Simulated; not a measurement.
# F6V, a composed functional: a self-consistent calculation at fixed positions

Program: an electronic-structure code (development build), plane waves with its own PAW datasets. The system is an isolated atom, molecule or cluster in a periodic box.

## Input

Lengths are in Å, energies in eV and positions fractional. Keys for the starting density, mixing and convergence are left out.

```yaml
crystal:
  lattice:
    - [13.963941, 0.0, 0.0]
    - [0.0, 14.086452, 0.0]
    - [0.0, 0.0, 13.546646]
  atoms:
    - { symbol: F, position: [0.613615576, 0.437021359, 0.578938836] }
    - { symbol: F, position: [0.592790933, 0.586517751, 0.423414831] }
    - { symbol: F, position: [0.493548667, 0.383024009, 0.398286728] }
    - { symbol: F, position: [0.399446566, 0.420351136, 0.580538659] }
    - { symbol: F, position: [0.498695125, 0.616975991, 0.601713272] }
    - { symbol: V, position: [0.497673253, 0.502026806, 0.500503852] }
    - { symbol: F, position: [0.386384424, 0.565396758, 0.427334392] }
kpoints:
  mp_grid: { grid: [1, 1, 1], shift: [0.0, 0.0, 0.0] }
magnetization:
  spin_polarized: false
scf:
  occupations: { method: fermi_dirac }
  lower_state_search: "off"
hamiltonian:
  pseudopotentials: { kind: paw }
  xc: { exchange: rpw86, correlation: pbe }
total_charge: 1
basis:
  ecutwfc: 420
```

## Result

- Free energy: -7808.4592 eV per cell, -1115.4942 eV per atom (its zero depends on the PAW datasets)
- Energy extrapolated to zero smearing: -7808.1991 eV per cell
- Valence electrons: 54
- k-points at the start of the run: 1
- Spin: not polarised

Electrons near each atom are the smooth valence density's integral over a sphere (radii in Å: F 0.96, V 1.40). The spheres may overlap, only waves up to 11 Å⁻¹ are summed, and the values aren't ionic charges.

| Atom | Electrons |
|---|---|
| F 1 | 6.36 |
| F 2 | 6.39 |
| F 3 | 6.35 |
| F 4 | 6.38 |
| F 5 | 6.36 |
| V 6 | 11.62 |
| F 7 | 6.39 |

Long-wave Fourier components of the smooth valence density, as its integral over the cell times exp(-iG·r), in electrons:

| h k l | d, Å | Re | Im |
|---|---|---|---|
| 0 1 0 | 14.086 | -46.7 | 0.51 |
| 1 0 0 | 13.964 | -47.3 | -0.79 |
| 0 0 1 | 13.547 | -47.2 | 0.43 |
| 1 1 0 | 9.917 | 40.3 | 0.18 |
| 1 -1 0 | 9.917 | 41.3 | 1.25 |
| 0 1 1 | 9.764 | 41.3 | -1.02 |
| 0 1 -1 | 9.764 | 40.9 | -0.08 |
| 1 0 1 | 9.723 | 40.9 | 0.46 |
| 1 0 -1 | 9.723 | 41.9 | 0.97 |
| 1 1 1 | 8.002 | -34.0 | 0.32 |
| 1 1 -1 | 8.002 | -37.1 | -0.53 |
| 1 -1 1 | 8.002 | -36.6 | -1.03 |
| 1 -1 -1 | 8.002 | -36.1 | -1.38 |
| 0 2 0 | 7.043 | 28.3 | -0.73 |

This state isn't known to be the ground state.
